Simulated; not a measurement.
# Sr4Mo2Mn2O12, PBE +U: a self-consistent calculation at fixed positions

Program: an electronic-structure code (development build), plane waves with its own PAW datasets. The cell is a known structure type with other elements put in, at an estimated volume. It was generated, and needn't be a real material.

## Input

Lengths are in Å, energies in eV and positions fractional. Keys for the starting density, mixing and convergence are left out.

```yaml
crystal:
  lattice:
    - [5.57291619, 5.57200568, 0.0]
    - [8.35708643, 2.78536176, -3.96376641]
    - [2.78491154, 8.35736744, -3.96376641]
  atoms:
    - { symbol: Sr, position: [0.2477, 0.5028, 0.0] }
    - { symbol: Sr, position: [0.7477, 0.0028, 0.5] }
    - { symbol: Sr, position: [0.2523, 0.9972, 0.5] }
    - { symbol: Sr, position: [0.7523, 0.4972, 0.0] }
    - { symbol: Mo, position: [0.0, 0.0, 0.0], spin: 2.0 }
    - { symbol: Mo, position: [0.5, 0.5, 0.5], spin: -2.0 }
    - { symbol: Mn, position: [0.0, 0.5, 0.5], spin: 4.5 }
    - { symbol: Mn, position: [0.5, 0.0, 0.0], spin: -4.5 }
    - { symbol: O, position: [0.48696, 0.74597, 0.76437] }
    - { symbol: O, position: [0.98696, 0.24597, 0.26437] }
    - { symbol: O, position: [0.01304, 0.75403, 0.73563] }
    - { symbol: O, position: [0.51304, 0.25403, 0.23563] }
    - { symbol: O, position: [0.234795, 0.033955, 0.975045] }
    - { symbol: O, position: [0.734795, 0.533955, 0.475045] }
    - { symbol: O, position: [0.265205, 0.466045, 0.524955] }
    - { symbol: O, position: [0.765205, 0.966045, 0.024955] }
    - { symbol: O, position: [0.036965, 0.747145, 0.237315] }
    - { symbol: O, position: [0.536965, 0.247145, 0.737315] }
    - { symbol: O, position: [0.463035, 0.752855, 0.262685] }
    - { symbol: O, position: [0.963035, 0.252855, 0.762685] }
kpoints:
  mp_grid: { grid: [5, 3, 3], shift: [0.5, 0.5, 0.5] }
magnetization:
  spin_polarized: true
scf:
  occupations: { method: gaussian, width: 0.0901 }
hamiltonian:
  pseudopotentials: { kind: paw }
  xc: pbe
  hubbard:
    projectors: all-electron-ortho-atomic
    sites: [{ species: Mn, l: d, u_eff: 4.49 }]
basis:
  ecutwfc: 420
```

## Result

- Free energy: -38709.7616 eV per cell, -1935.4881 eV per atom (its zero depends on the PAW datasets)
- Energy extrapolated to zero smearing: -38709.7563 eV per cell
- Valence electrons: 170
- k-points at the start of the run: 23
- Spin: collinear
- Total spin moment of the cell: about 0.0 μB

Electrons near each atom are the smooth valence density's integral over a sphere (radii in Å: Sr 1.40, Mo 1.40, Mn 1.40, O 0.95). The spheres may overlap, only waves up to 11 Å⁻¹ are summed, and the values aren't ionic charges. The spin moments are the program's own, from other spheres that don't overlap.

| Atom | Electrons | Spin moment, μB |
|---|---|---|
| Sr 1 | 8.05 | 0.00 |
| Sr 2 | 8.05 | 0.00 |
| Sr 3 | 8.05 | 0.00 |
| Sr 4 | 8.05 | 0.00 |
| Mo 5 | 13.64 | 0.01 |
| Mo 6 | 13.64 | -0.01 |
| Mn 7 | 14.88 | 3.94 |
| Mn 8 | 14.88 | -3.94 |
| O 9 | 5.74 | 0.02 |
| O 10 | 5.74 | -0.02 |
| O 11 | 5.74 | -0.02 |
| O 12 | 5.74 | 0.02 |
| O 13 | 5.75 | 0.00 |
| O 14 | 5.75 | 0.00 |
| O 15 | 5.75 | 0.00 |
| O 16 | 5.75 | 0.00 |
| O 17 | 5.75 | 0.01 |
| O 18 | 5.75 | -0.01 |
| O 19 | 5.75 | -0.01 |
| O 20 | 5.75 | 0.01 |

Long-wave Fourier components of the smooth valence density, as its integral over the cell times exp(-iG·r), in electrons:

| h k l | d, Å | Re | Im |
|---|---|---|---|
| 1 1 0 | 4.560 | 0.15 | 0.00 |
| 1 0 1 | 4.559 | -2.00 | 0.00 |
| 1 1 2 | 4.558 | 0.38 | 0.00 |
| 1 2 1 | 4.558 | -7.05 | 0.00 |
| 0 1 1 | 3.964 | 38.7 | 0.00 |
| 2 2 2 | 3.940 | 38.0 | 0.00 |
| 0 1 -1 | 3.940 | 37.1 | 0.00 |
| 2 1 1 | 2.795 | 32.5 | 0.00 |
| 0 0 2 | 2.795 | 33.1 | 0.00 |
| 0 2 0 | 2.794 | 31.8 | 0.00 |
| 2 3 3 | 2.794 | 33.1 | 0.00 |
| 2 3 1 | 2.786 | 34.8 | 0.00 |
| 2 1 3 | 2.786 | 35.4 | 0.00 |
| 1 0 -1 | 2.388 | -5.05 | 0.00 |

This state isn't known to be the ground state.
